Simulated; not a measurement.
# FeErBe, PBE: a self-consistent calculation at fixed positions

Program: an electronic-structure code (development build), plane waves with its own PAW datasets. The cell is a known structure type with other elements put in, then strained and with its atoms displaced. It was generated, and needn't be a real material.

## Input

Lengths are in Å, energies in eV and positions fractional. Keys for the starting density, mixing and convergence are left out.

```yaml
crystal:
  lattice:
    - [0.006636, 3.009949, 2.964051]
    - [3.049625, -0.009629, 2.980317]
    - [3.05713, 3.03372, -0.017135]
  atoms:
    - { symbol: Fe, position: [0.007597, 0.057961, 0.968356] }
    - { symbol: Er, position: [0.474358, 0.510092, 0.462745] }
    - { symbol: Be, position: [0.282237, 0.229562, 0.245724] }
kpoints:
  mp_grid: { grid: [5, 5, 5], shift: [0.0, 0.5, 0.0] }
magnetization:
  spin_polarized: false
scf:
  occupations: { method: fermi_dirac }
  lower_state_search: "off"
hamiltonian:
  pseudopotentials: { kind: paw }
  xc: pbe
basis:
  ecutwfc: 420
```

## Result

- Free energy: -16657.1455 eV per cell, -5552.3818 eV per atom (its zero depends on the PAW datasets)
- Energy extrapolated to zero smearing: -16656.8347 eV per cell
- Valence electrons: 40
- k-points at the start of the run: 63
- Spin: not polarised

Electrons near each atom are the smooth valence density's integral over a sphere (radii in Å: Fe 1.40, Er 1.40, Be 1.31). The spheres may overlap, only waves up to 11 Å⁻¹ are summed, and the values aren't ionic charges.

| Atom | Electrons |
|---|---|
| Fe 1 | 15.42 |
| Er 2 | 20.12 |
| Be 3 | 1.95 |

Long-wave Fourier components of the smooth valence density, as its integral over the cell times exp(-iG·r), in electrons:

| h k l | d, Å | Re | Im |
|---|---|---|---|
| 0 0 1 | 3.504 | -3.31 | -2.07 |
| 0 1 0 | 3.493 | -4.16 | -4.26 |
| 1 1 1 | 3.478 | -2.84 | -7.01 |
| 1 0 0 | 3.468 | -3.47 | -3.93 |
| 0 1 1 | 3.050 | 25.2 | 0.47 |
| 1 0 1 | 3.026 | 24.2 | 7.47 |
| 1 1 0 | 2.981 | 24.2 | -3.14 |
| 1 1 2 | 2.153 | 18.4 | 5.80 |
| 1 -1 0 | 2.143 | 19.4 | 5.21 |
| 0 1 -1 | 2.135 | 18.2 | -7.97 |
| 1 0 -1 | 2.132 | 19.7 | -2.99 |
| 1 2 1 | 2.131 | 18.1 | -1.96 |
| 2 1 1 | 2.112 | 18.1 | 2.84 |
| 0 1 2 | 1.838 | -0.79 | -3.48 |

This state isn't known to be the ground state.
